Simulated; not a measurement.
# Pb2Li2Ir4In2N2Sc6, PBE: a self-consistent calculation at fixed positions

Program: an electronic-structure code (development build), plane waves with its own PAW datasets. The cell is a stack of two films. It was generated, and needn't be a real material.

## Input

Lengths are in Å, energies in eV and positions fractional. Keys for the starting density, mixing and convergence are left out.

```yaml
crystal:
  lattice:
    - [4.564519, 0.065901, 0.042561]
    - [0.065901, 4.480715, 0.015796]
    - [0.151878, 0.056369, 16.466341]
  atoms:
    - { symbol: Pb, position: [0.534749, 0.79751, 0.139948] }
    - { symbol: Pb, position: [0.004549, 0.343184, 0.345558] }
    - { symbol: Li, position: [0.156261, 0.378565, 0.151869] }
    - { symbol: Li, position: [0.553574, 0.869127, 0.352959] }
    - { symbol: Ir, position: [0.556494, 0.26702, 0.044941] }
    - { symbol: Ir, position: [0.079387, 0.81292, 0.264794] }
    - { symbol: Ir, position: [0.05643, 0.804244, 0.049655] }
    - { symbol: Ir, position: [0.589555, 0.317306, 0.251256] }
    - { symbol: In, position: [0.821522, 0.775389, 0.650076] }
    - { symbol: In, position: [0.824124, 0.784081, 0.912182] }
    - { symbol: "N", position: [0.32366, 0.31612, 0.513191] }
    - { symbol: "N", position: [0.326513, 0.253285, 0.781568] }
    - { symbol: Sc, position: [0.298731, 0.260284, 0.663287] }
    - { symbol: Sc, position: [0.346847, 0.305269, 0.905258] }
    - { symbol: Sc, position: [0.845801, 0.275935, 0.507338] }
    - { symbol: Sc, position: [0.832883, 0.282224, 0.787596] }
    - { symbol: Sc, position: [0.355663, 0.771208, 0.505586] }
    - { symbol: Sc, position: [0.330115, 0.813022, 0.774107] }
kpoints:
  mp_grid: { grid: [4, 4, 2], shift: [0.0, 0.0, 0.5] }
magnetization:
  spin_polarized: false
scf:
  occupations: { method: fermi_dirac }
  lower_state_search: "off"
hamiltonian:
  pseudopotentials: { kind: paw }
  xc: pbe
basis:
  ecutwfc: 420
```

## Result

- Free energy: -96745.0610 eV per cell, -5374.7256 eV per atom (its zero depends on the PAW datasets)
- Energy extrapolated to zero smearing: -96744.8710 eV per cell
- Valence electrons: 204
- k-points at the start of the run: 16
- Spin: not polarised

Electrons near each atom are the smooth valence density's integral over a sphere (radii in Å: Pb 1.40, Li 1.40, Ir 1.40, In 1.40, N 1.02, Sc 1.40). The spheres may overlap, only waves up to 11 Å⁻¹ are summed, and the values aren't ionic charges.

| Atom | Electrons |
|---|---|
| Pb 1 | 12.26 |
| Pb 2 | 12.41 |
| Li 3 | 3.13 |
| Li 4 | 2.87 |
| Ir 5 | 15.82 |
| Ir 6 | 15.86 |
| Ir 7 | 15.82 |
| Ir 8 | 15.88 |
| In 9 | 11.61 |
| In 10 | 11.65 |
| N 11 | 4.79 |
| N 12 | 5.09 |
| Sc 13 | 9.89 |
| Sc 14 | 9.83 |
| Sc 15 | 9.60 |
| Sc 16 | 9.73 |
| Sc 17 | 9.62 |
| Sc 18 | 9.92 |

Long-wave Fourier components of the smooth valence density, as its integral over the cell times exp(-iG·r), in electrons:

| h k l | d, Å | Re | Im |
|---|---|---|---|
| 0 0 1 | 16.464 | 16.6 | -10.2 |
| 0 0 2 | 8.232 | -11.3 | -8.41 |
| 0 0 3 | 5.488 | 5.42 | 4.36 |
| 1 0 0 | 4.562 | -2.71 | -2.64 |
| 0 1 0 | 4.479 | -0.34 | -4.34 |
| 1 0 1 | 4.418 | -6.43 | 2.83 |
| 1 0 -1 | 4.376 | -14.0 | 6.36 |
| 0 1 1 | 4.329 | 10.4 | 13.2 |
| 0 1 -1 | 4.315 | 2.45 | 6.21 |
| 0 0 4 | 4.116 | 24.1 | -24.0 |
| 1 0 2 | 4.022 | -1.89 | 16.4 |
| 1 0 -2 | 3.960 | -2.74 | -11.9 |
| 0 1 2 | 3.945 | 14.7 | -4.38 |
| 0 1 -2 | 3.924 | -13.7 | 9.18 |

This state isn't known to be the ground state.
